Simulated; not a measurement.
# Cr4O6, r2SCAN: a self-consistent calculation at fixed positions

Program: an electronic-structure code (development build), plane waves with its own PAW datasets. The cell is strained, with displaced atoms. It was generated, and needn't be a real material.

## Input

Lengths are in Å, energies in eV and positions fractional. Keys for the starting density, mixing and convergence are left out.

```yaml
crystal:
  lattice:
    - [5.47078686, 0.04881779, 0.00466855]
    - [3.17789957, 4.44758258, -0.01687836]
    - [3.15604782, 1.6207511, 4.0592338]
  atoms:
    - { symbol: Cr, position: [0.10171383, 0.1002748, 0.09482303], spin: 3.0 }
    - { symbol: Cr, position: [0.40011988, 0.39842146, 0.40207162], spin: -3.0 }
    - { symbol: Cr, position: [0.89837027, 0.89907813, 0.89694124], spin: 3.0 }
    - { symbol: Cr, position: [0.60184015, 0.59849772, 0.60135192], spin: -3.0 }
    - { symbol: O, position: [0.69405816, 0.80273968, 0.25305135] }
    - { symbol: O, position: [0.24153804, 0.70157061, 0.80294511] }
    - { symbol: O, position: [0.80701031, 0.24495291, 0.69628775] }
    - { symbol: O, position: [0.30026095, 0.20027224, 0.74853376] }
    - { symbol: O, position: [0.74926264, 0.30218278, 0.19832548] }
    - { symbol: O, position: [0.19712501, 0.75454275, 0.29884255] }
kpoints:
  mp_grid: { grid: [5, 5, 5], shift: [0.0, 0.5, 0.0] }
magnetization:
  spin_polarized: true
scf:
  occupations: { method: fermi_dirac }
hamiltonian:
  pseudopotentials: { kind: paw }
  xc: r2scan
basis:
  ecutwfc: 500
```

## Result

- Free energy: -16917.5743 eV per cell, -1691.7574 eV per atom (its zero depends on the PAW datasets)
- Energy extrapolated to zero smearing: -16917.4961 eV per cell
- Valence electrons: 92
- k-points at the start of the run: 63
- Spin: collinear
- Total spin moment of the cell: about 0.0 μB

Electrons near each atom are the smooth valence density's integral over a sphere (radii in Å: Cr 1.40, O 0.95). The spheres may overlap, only waves up to 11 Å⁻¹ are summed, and the values aren't ionic charges. The spin moments are the program's own, from other spheres that don't overlap.

| Atom | Electrons | Spin moment, μB |
|---|---|---|
| Cr 1 | 18.86 | 0.31 |
| Cr 2 | 18.71 | -0.29 |
| Cr 3 | 18.88 | 0.32 |
| Cr 4 | 18.47 | -0.38 |
| O 5 | 6.53 | 0.00 |
| O 6 | 6.54 | 0.00 |
| O 7 | 6.51 | 0.00 |
| O 8 | 6.66 | 0.00 |
| O 9 | 6.52 | 0.00 |
| O 10 | 6.49 | 0.00 |

Long-wave Fourier components of the smooth valence density, as its integral over the cell times exp(-iG·r), in electrons:

| h k l | d, Å | Re | Im |
|---|---|---|---|
| 1 1 1 | 4.632 | -0.27 | -0.25 |
| 0 1 0 | 4.121 | 0.32 | -0.12 |
| 1 0 0 | 4.102 | 0.30 | 0.01 |
| 0 0 1 | 4.064 | -0.04 | 0.57 |
| 1 1 0 | 3.674 | 21.5 | 0.00 |
| 1 0 1 | 3.649 | 21.8 | 0.39 |
| 0 1 1 | 3.620 | 21.7 | 0.35 |
| 2 1 1 | 2.714 | -35.8 | 0.06 |
| 1 2 1 | 2.712 | -35.7 | -0.37 |
| 1 1 2 | 2.670 | -35.2 | -0.73 |
| 1 -1 0 | 2.480 | 24.6 | -0.33 |
| 0 1 -1 | 2.480 | 24.5 | 0.03 |
| 1 0 -1 | 2.463 | 24.5 | -0.94 |
| 2 2 1 | 2.351 | -0.23 | -0.60 |

This state isn't known to be the ground state.
